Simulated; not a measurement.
# BaGd2CoO5, a composed functional: a self-consistent calculation at fixed positions

Program: an electronic-structure code (development build), plane waves with its own PAW datasets. The cell is strained, with displaced atoms. It was generated, and needn't be a real material.

## Input

Lengths are in Å, energies in eV and positions fractional. Keys for the starting density, mixing and convergence are left out.

```yaml
crystal:
  lattice:
    - [0.038305, 5.924305, -0.011857]
    - [3.823305, 0.024643, 0.000538]
    - [1.929976, 2.98623, -5.836244]
  atoms:
    - { symbol: Ba, position: [0.014227, 0.988248, 0.012246] }
    - { symbol: Gd, position: [0.722752, 0.155299, 0.579118] }
    - { symbol: Gd, position: [0.286049, 0.695831, 0.416155] }
    - { symbol: Co, position: [0.52698, 0.517871, 0.995485] }
    - { symbol: O, position: [0.476046, 0.007942, 0.02001] }
    - { symbol: O, position: [0.117164, 0.372503, 0.305365] }
    - { symbol: O, position: [0.571253, 0.348597, 0.305159] }
    - { symbol: O, position: [0.891111, 0.618572, 0.725235] }
    - { symbol: O, position: [0.432918, 0.632906, 0.680145] }
kpoints:
  mp_grid: { grid: [4, 5, 3], shift: [0.0, 0.0, 0.5] }
magnetization:
  spin_polarized: false
scf:
  occupations: { method: fermi_dirac, width: 0.0106 }
  lower_state_search: standard
hamiltonian:
  pseudopotentials: { kind: paw }
  xc: { exchange: r2scan, correlation: pbesol }
basis:
  ecutwfc: 500
```

## Result

- Free energy: -32670.1155 eV per cell, -3630.0128 eV per atom (its zero depends on the PAW datasets)
- Energy extrapolated to zero smearing: -32670.1125 eV per cell
- Valence electrons: 93
- k-points at the start of the run: 31
- Spin: not polarised

Electrons near each atom are the smooth valence density's integral over a sphere (radii in Å: Ba 1.40, Gd 1.40, Co 1.39, O 0.95). The spheres may overlap, only waves up to 11 Å⁻¹ are summed, and the values aren't ionic charges.

| Atom | Electrons |
|---|---|
| Ba 1 | 7.33 |
| Gd 2 | 15.88 |
| Gd 3 | 16.11 |
| Co 4 | 16.78 |
| O 5 | 5.76 |
| O 6 | 5.75 |
| O 7 | 5.71 |
| O 8 | 5.69 |
| O 9 | 5.66 |

Long-wave Fourier components of the smooth valence density, as its integral over the cell times exp(-iG·r), in electrons:

| h k l | d, Å | Re | Im |
|---|---|---|---|
| 0 0 1 | 5.830 | -5.36 | -1.12 |
| 1 0 1 | 5.290 | -23.9 | 2.39 |
| 1 0 0 | 5.273 | -21.3 | 1.17 |
| 0 1 0 | 3.633 | -14.7 | 2.46 |
| 0 1 1 | 3.632 | -5.75 | 4.28 |
| 1 0 2 | 3.256 | 2.76 | 2.05 |
| 1 0 -1 | 3.244 | 5.11 | 0.90 |
| 1 1 1 | 3.231 | -5.88 | -13.2 |
| 1 -1 0 | 3.193 | -6.22 | 8.07 |
| 2 0 1 | 2.962 | 22.4 | -3.49 |
| 0 0 2 | 2.915 | 16.5 | 0.32 |
| 1 1 2 | 2.829 | 23.8 | 1.67 |
| 1 1 0 | 2.824 | 26.6 | 4.48 |
| 1 -1 1 | 2.804 | 26.5 | -10.7 |

This state isn't known to be the ground state.
